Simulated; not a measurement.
# Mo8As6, PBE: a self-consistent calculation at fixed positions

Program: an electronic-structure code (development build), plane waves with its own PAW datasets. The cell is a known structure type with other elements put in, then strained and with its atoms displaced. It was generated, and needn't be a real material.

## Input

Lengths are in Å, energies in eV and positions fractional. Keys for the starting density, mixing and convergence are left out.

```yaml
crystal:
  lattice:
    - [-0.025454, 3.657645, 0.034984]
    - [6.737653, -1.876137, -0.007901]
    - [1.992958, -0.103918, -9.484695]
  atoms:
    - { symbol: Mo, position: [0.672113, 0.314335, 0.568753] }
    - { symbol: As, position: [0.826241, 0.657021, 0.66308] }
    - { symbol: Mo, position: [0.422665, 0.888505, 0.713293] }
    - { symbol: As, position: [0.347901, 0.733902, 0.974057] }
    - { symbol: Mo, position: [0.964636, 0.009266, 0.494605] }
    - { symbol: Mo, position: [0.577537, 0.118921, 0.289015] }
    - { symbol: As, position: [0.57415, 0.27819, 0.02065] }
    - { symbol: Mo, position: [0.346015, 0.683564, 0.456217] }
    - { symbol: As, position: [0.952644, 0.867201, 0.271973] }
    - { symbol: As, position: [0.212508, 0.39462, 0.353629] }
    - { symbol: As, position: [0.070284, 0.144672, 0.748098] }
    - { symbol: Mo, position: [0.014629, 0.99944, 0.005043] }
    - { symbol: Mo, position: [0.234293, 0.454059, 0.853485] }
    - { symbol: Mo, position: [0.799929, 0.583866, 0.155868] }
kpoints:
  mp_grid: { grid: [5, 3, 2], shift: [0.5, 0.5, 0.5] }
magnetization:
  spin_polarized: false
scf:
  occupations: { method: fermi_dirac }
  lower_state_search: "off"
hamiltonian:
  pseudopotentials: { kind: paw }
  xc: pbe
basis:
  ecutwfc: 420
```

## Result

- Free energy: -68783.7714 eV per cell, -4913.1265 eV per atom (its zero depends on the PAW datasets)
- Energy extrapolated to zero smearing: -68783.5518 eV per cell
- Valence electrons: 202
- k-points at the start of the run: 15
- Spin: not polarised

Electrons near each atom are the smooth valence density's integral over a sphere (radii in Å: Mo 1.40, As 1.40). The spheres may overlap, only waves up to 11 Å⁻¹ are summed, and the values aren't ionic charges.

| Atom | Electrons |
|---|---|
| Mo 1 | 12.64 |
| As 2 | 14.57 |
| Mo 3 | 12.95 |
| As 4 | 14.56 |
| Mo 5 | 12.94 |
| Mo 6 | 12.82 |
| As 7 | 14.49 |
| Mo 8 | 12.77 |
| As 9 | 14.72 |
| As 10 | 14.48 |
| As 11 | 14.60 |
| Mo 12 | 12.79 |
| Mo 13 | 12.82 |
| Mo 14 | 12.71 |

Long-wave Fourier components of the smooth valence density, as its integral over the cell times exp(-iG·r), in electrons:

| h k l | d, Å | Re | Im |
|---|---|---|---|
| 0 0 1 | 9.486 | -5.36 | 2.12 |
| 0 1 0 | 6.583 | 6.22 | 3.99 |
| 0 1 1 | 6.013 | -2.44 | -0.36 |
| 0 1 -1 | 4.955 | -2.78 | -0.23 |
| 0 0 2 | 4.743 | 2.01 | 3.04 |
| 0 1 2 | 4.285 | 2.10 | -2.89 |
| 1 -1 0 | 3.532 | 11.1 | -1.64 |
| 0 1 -2 | 3.522 | -13.5 | -0.15 |
| 1 0 0 | 3.515 | 8.03 | -5.25 |
| 1 -1 -1 | 3.393 | 7.56 | -5.86 |
| 1 0 1 | 3.335 | 2.50 | -6.86 |
| 0 2 1 | 3.327 | 5.25 | -6.76 |
| 0 2 0 | 3.292 | -7.01 | -1.56 |
| 1 0 -1 | 3.258 | -16.4 | -5.77 |

This state isn't known to be the ground state.
